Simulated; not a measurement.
# Ru8Br8, PBE: a self-consistent calculation at fixed positions

Program: an electronic-structure code (development build), plane waves with its own PAW datasets. The cell is a slab in vacuum. It was generated, and needn't be a real material.

## Input

Lengths are in Å, energies in eV and positions fractional. Keys for the starting density, mixing and convergence are left out.

```yaml
crystal:
  lattice:
    - [5.364578, 0.0, 0.0]
    - [0.006512, -3.793495, 0.0]
    - [0.0, 0.0, 31.41005504]
  atoms:
    - { symbol: Ru, position: [0.75473, 0.243367, 0.2871984] }
    - { symbol: Ru, position: [0.252067, 0.75033, 0.34813245] }
    - { symbol: Ru, position: [0.743397, 0.242063, 0.40753877] }
    - { symbol: Ru, position: [0.252186, 0.734373, 0.46830414] }
    - { symbol: Ru, position: [0.758063, 0.232315, 0.5290449] }
    - { symbol: Ru, position: [0.248608, 0.738315, 0.59031852] }
    - { symbol: Ru, position: [0.743101, 0.225711, 0.6533214] }
    - { symbol: Ru, position: [0.252423, 0.74003, 0.7128016] }
    - { symbol: Br, position: [0.255544, 0.245567, 0.28775442] }
    - { symbol: Br, position: [0.751551, 0.745534, 0.34665174] }
    - { symbol: Br, position: [0.238285, 0.23982, 0.40719695] }
    - { symbol: Br, position: [0.745483, 0.739773, 0.46928855] }
    - { symbol: Br, position: [0.240374, 0.232883, 0.52909042] }
    - { symbol: Br, position: [0.751227, 0.727581, 0.59125815] }
    - { symbol: Br, position: [0.250302, 0.221983, 0.65285793] }
    - { symbol: Br, position: [0.750735, 0.716891, 0.71264338] }
kpoints:
  mp_grid: { grid: [4, 5, 1], shift: [0.5, 0.0, 0.0] }
magnetization:
  spin_polarized: false
scf:
  occupations: { method: fermi_dirac }
hamiltonian:
  pseudopotentials: { kind: paw }
  xc: pbe
basis:
  ecutwfc: 420
```

## Result

- Free energy: -69274.8203 eV per cell, -4329.6763 eV per atom (its zero depends on the PAW datasets)
- Energy extrapolated to zero smearing: -69274.1952 eV per cell
- Valence electrons: 184
- k-points at the start of the run: 10
- Spin: not polarised

Electrons near each atom are the smooth valence density's integral over a sphere (radii in Å: Ru 1.40, Br 1.40). The spheres may overlap, only waves up to 11 Å⁻¹ are summed, and the values aren't ionic charges.

| Atom | Electrons |
|---|---|
| Ru 1 | 14.78 |
| Ru 2 | 14.91 |
| Ru 3 | 14.91 |
| Ru 4 | 14.91 |
| Ru 5 | 14.92 |
| Ru 6 | 14.89 |
| Ru 7 | 14.89 |
| Ru 8 | 14.77 |
| Br 9 | 6.09 |
| Br 10 | 6.19 |
| Br 11 | 6.22 |
| Br 12 | 6.20 |
| Br 13 | 6.20 |
| Br 14 | 6.18 |
| Br 15 | 6.18 |
| Br 16 | 6.10 |

Long-wave Fourier components of the smooth valence density, as its integral over the cell times exp(-iG·r), in electrons:

| h k l | d, Å | Re | Im |
|---|---|---|---|
| 0 0 1 | 31.410 | -120 | -0.49 |
| 0 0 2 | 15.705 | 4.59 | 0.95 |
| 0 0 3 | 10.470 | 40.3 | -1.06 |
| 0 0 4 | 7.853 | -4.89 | 0.52 |
| 0 0 5 | 6.282 | -24.7 | 0.44 |
| 1 0 0 | 5.365 | -0.03 | -0.03 |
| 1 0 1 | 5.288 | 8.00 | -0.17 |
| 1 0 -1 | 5.288 | -8.48 | 0.52 |
| 0 0 6 | 5.235 | 6.25 | -1.16 |
| 1 0 2 | 5.077 | 0.13 | -0.54 |
| 1 0 -2 | 5.077 | 1.51 | -0.20 |
| 1 0 3 | 4.774 | -10.6 | 1.36 |
| 1 0 -3 | 4.774 | 8.20 | -1.01 |
| 0 0 7 | 4.487 | 16.7 | 1.09 |

This state isn't known to be the ground state.
